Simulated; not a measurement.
# Os2P4, a composed functional: a self-consistent calculation at fixed positions

Program: an electronic-structure code (development build), plane waves with its own PAW datasets. The cell is a slab in vacuum. It was generated, and needn't be a real material.

## Input

Lengths are in Å, energies in eV and positions fractional. Keys for the starting density, mixing and convergence are left out.

```yaml
crystal:
  lattice:
    - [5.023419, 0.0, 0.0]
    - [0.007871, 5.8577, 0.0]
    - [0.0, 0.0, 18.49769542]
  atoms:
    - { symbol: Os, position: [0.011154, 0.957171, 0.54043855], spin: 2.0 }
    - { symbol: Os, position: [0.496341, 0.522473, 0.46441838], spin: 2.0 }
    - { symbol: P, position: [0.212378, 0.359596, 0.53864039] }
    - { symbol: P, position: [0.869055, 0.637365, 0.5404833] }
    - { symbol: P, position: [0.651419, 0.061391, 0.4595167] }
    - { symbol: P, position: [0.332956, 0.88248, 0.4605443] }
kpoints:
  mp_grid: { grid: [4, 3, 1], shift: [0.5, 0.0, 0.0] }
magnetization:
  spin_polarized: true
scf:
  occupations: { method: fermi_dirac }
hamiltonian:
  pseudopotentials: { kind: paw }
  xc: { exchange: { rpw86: 0.74, pbe: 0.26 }, correlation: lyp }
efield:
  axis: 3
  dipole_correction: true
basis:
  ecutwfc: 420
```

## Result

- Free energy: -25914.6563 eV per cell, -4319.1094 eV per atom (its zero depends on the PAW datasets)
- Energy extrapolated to zero smearing: -25914.5923 eV per cell
- Valence electrons: 52
- k-points at the start of the run: 6
- Spin: collinear, with every site's spin moment under 0.01 μB

Electrons near each atom are the smooth valence density's integral over a sphere (radii in Å: Os 1.40, P 1.39). The spheres may overlap, only waves up to 11 Å⁻¹ are summed, and the values aren't ionic charges.

| Atom | Electrons |
|---|---|
| Os 1 | 15.24 |
| Os 2 | 14.92 |
| P 3 | 4.69 |
| P 4 | 5.26 |
| P 5 | 4.86 |
| P 6 | 5.42 |

Long-wave Fourier components of the smooth valence density, as the integral over the cell of the density times exp(-iG·r), in electrons:

| h k l | d, Å | Re | Im |
|---|---|---|---|
| 0 0 1 | 18.498 | -49.4 | 0.44 |
| 0 0 2 | 9.249 | 42.2 | -0.76 |
| 0 0 3 | 6.166 | -32.3 | 0.90 |
| 0 1 0 | 5.858 | 1.15 | 6.60 |
| 0 1 1 | 5.584 | -1.25 | -2.90 |
| 0 1 -1 | 5.584 | -0.70 | -9.71 |
| 1 0 0 | 5.023 | -0.63 | -2.21 |
| 0 1 2 | 4.949 | 1.01 | -1.04 |
| 0 1 -2 | 4.949 | -0.01 | 12.0 |
| 1 0 1 | 4.848 | 1.00 | 9.72 |
| 1 0 -1 | 4.848 | 0.38 | -5.49 |
| 0 0 4 | 4.624 | 21.5 | -0.84 |
| 1 0 2 | 4.414 | -1.40 | -15.8 |
| 1 0 -2 | 4.414 | -0.30 | 12.2 |

This state isn't known to be the ground state.
